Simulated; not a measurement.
# Cs2MoCl6, PBE with spin-orbit coupling: a self-consistent calculation at fixed positions

Program: an electronic-structure code (development build), plane waves with its own PAW datasets. The cell is strained, with displaced atoms. It was generated, and needn't be a real material.

## Input

Lengths are in Å, energies in eV and positions fractional. Keys for the starting density, mixing and convergence are left out.

```yaml
crystal:
  lattice:
    - [0.000712, 4.963229, 5.11382]
    - [5.18898, -0.043561, 5.158093]
    - [5.076417, 4.894939, 0.069003]
  atoms:
    - { symbol: Cs, position: [0.273867, 0.244551, 0.240476] }
    - { symbol: Cs, position: [0.757905, 0.738498, 0.750884] }
    - { symbol: Mo, position: [0.999102, 0.00891, 0.996748] }
    - { symbol: Cl, position: [0.24257, 0.763237, 0.23919] }
    - { symbol: Cl, position: [0.249853, 0.734971, 0.803654] }
    - { symbol: Cl, position: [0.762015, 0.224035, 0.7831] }
    - { symbol: Cl, position: [0.787347, 0.235579, 0.213299] }
    - { symbol: Cl, position: [0.240464, 0.214499, 0.779217] }
    - { symbol: Cl, position: [0.796789, 0.750848, 0.196869] }
kpoints:
  mp_grid: { grid: [3, 3, 3], shift: [0.0, 0.0, 0.5] }
magnetization:
  noncollinear: true
  spin_orbit: true
scf:
  occupations: { method: fermi_dirac }
hamiltonian:
  pseudopotentials: { kind: paw_fr }
  xc: pbe
basis:
  ecutwfc: 420
```

## Result

- Free energy: -22796.4724 eV per cell, -2532.9414 eV per atom (its zero depends on the PAW datasets)
- Energy extrapolated to zero smearing: -22796.3121 eV per cell
- Valence electrons: 74
- k-points at the start of the run: 14
- Spin: spinor wavefunctions, with every site's spin moment under 0.01 μB

Electrons near each atom are the smooth valence density's integral over a sphere (radii in Å: Cs 1.40, Mo 1.40, Cl 1.28). The spheres may overlap, only waves up to 11 Å⁻¹ are summed, and the values aren't ionic charges.

| Atom | Electrons |
|---|---|
| Cs 1 | 6.70 |
| Cs 2 | 6.70 |
| Mo 3 | 12.85 |
| Cl 4 | 6.25 |
| Cl 5 | 6.26 |
| Cl 6 | 6.32 |
| Cl 7 | 6.30 |
| Cl 8 | 6.30 |
| Cl 9 | 6.27 |

Long-wave Fourier components of the smooth valence density, as the integral over the cell of the density times exp(-iG·r), in electrons:

| h k l | d, Å | Re | Im |
|---|---|---|---|
| 0 1 0 | 5.918 | 14.1 | -0.31 |
| 1 0 0 | 5.853 | 15.1 | -0.37 |
| 1 1 1 | 5.850 | 15.2 | -0.50 |
| 0 0 1 | 5.747 | 19.8 | 0.14 |
| 0 1 1 | 5.130 | 10.5 | -0.09 |
| 1 1 0 | 5.101 | 10.7 | 0.09 |
| 1 0 1 | 4.950 | 10.2 | -0.25 |
| 1 2 1 | 3.658 | 8.74 | -2.23 |
| 1 -1 0 | 3.603 | 8.38 | -0.34 |
| 1 0 -1 | 3.578 | 9.81 | 1.34 |
| 2 1 1 | 3.562 | 8.27 | -1.91 |
| 0 1 -1 | 3.543 | 8.67 | -0.47 |
| 1 1 2 | 3.523 | 9.01 | 3.12 |
| 0 2 1 | 3.119 | 6.45 | -1.08 |

A later search on this cell and these settings reached a state 40 meV per atom lower, so the state above isn't the ground state.
